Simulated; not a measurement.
# Na3SO4BrLi, PBE: a self-consistent calculation at fixed positions

Program: an electronic-structure code (development build), plane waves with its own PAW datasets. The cell is a crystal's, with a point defect. It was generated, and needn't be a real material.

## Input

Lengths are in Å, energies in eV and positions fractional. Keys for the starting density, mixing and convergence are left out.

```yaml
crystal:
  lattice:
    - [5.204163, 0.013265, -0.023058]
    - [-0.150212, 5.236241, -0.065312]
    - [-0.186935, -0.236245, 5.104275]
  atoms:
    - { symbol: Na, position: [0.474443, 0.498508, 0.01788] }
    - { symbol: Na, position: [0.980564, 0.494421, 0.501417] }
    - { symbol: Na, position: [0.478353, 0.988273, 0.52768] }
    - { symbol: S, position: [0.490437, 0.510892, 0.482712] }
    - { symbol: O, position: [0.31296, 0.338738, 0.30822] }
    - { symbol: O, position: [0.606623, 0.654388, 0.32116] }
    - { symbol: O, position: [0.335274, 0.648357, 0.672427] }
    - { symbol: O, position: [0.67472, 0.310581, 0.694646] }
    - { symbol: Br, position: [0.978803, 0.976899, 0.00027] }
    - { symbol: Li, position: [0.027406, 0.027507, 0.416207] }
kpoints:
  mp_grid: { grid: [4, 4, 4], shift: [0.0, 0.0, 0.0] }
magnetization:
  spin_polarized: false
scf:
  occupations: { method: fermi_dirac }
  lower_state_search: "off"
hamiltonian:
  pseudopotentials: { kind: paw }
  xc: pbe
total_charge: 1
basis:
  ecutwfc: 420
```

## Result

- Free energy: -10624.0871 eV per cell, -1062.4087 eV per atom (its zero depends on the PAW datasets)
- Energy extrapolated to zero smearing: -10624.0871 eV per cell
- Valence electrons: 66
- k-points at the start of the run: 36
- Spin: not polarised

Electrons near each atom are the smooth valence density's integral over a sphere (radii in Å: Na 1.40, S 1.32, O 0.95, Br 1.40, Li 1.40). The spheres may overlap, only waves up to 11 Å⁻¹ are summed, and the values aren't ionic charges.

| Atom | Electrons |
|---|---|
| Na 1 | 9.39 |
| Na 2 | 8.68 |
| Na 3 | 8.77 |
| S 4 | 10.27 |
| O 5 | 5.96 |
| O 6 | 6.28 |
| O 7 | 6.01 |
| O 8 | 5.60 |
| Br 9 | 6.09 |
| Li 10 | 2.86 |

Long-wave Fourier components of the smooth valence density, as its integral over the cell times exp(-iG·r), in electrons:

| h k l | d, Å | Re | Im |
|---|---|---|---|
| 0 1 0 | 5.228 | -15.9 | -0.04 |
| 1 0 0 | 5.198 | -16.1 | -2.79 |
| 0 0 1 | 5.100 | -17.1 | -1.07 |
| 0 1 -1 | 3.763 | 2.35 | -2.02 |
| 1 -1 0 | 3.740 | 6.40 | 3.49 |
| 1 0 -1 | 3.721 | 4.72 | 0.94 |
| 1 1 0 | 3.635 | 8.31 | -0.91 |
| 1 0 1 | 3.565 | 0.21 | 0.53 |
| 0 1 1 | 3.548 | 2.52 | 1.65 |
| 1 1 -1 | 3.064 | 17.5 | -2.69 |
| 1 -1 1 | 3.032 | 19.0 | -15.7 |
| 1 -1 -1 | 3.000 | 15.6 | 15.6 |
| 1 1 1 | 2.866 | 14.4 | 12.5 |
| 0 2 0 | 2.614 | 16.8 | -0.03 |

This state isn't known to be the ground state.
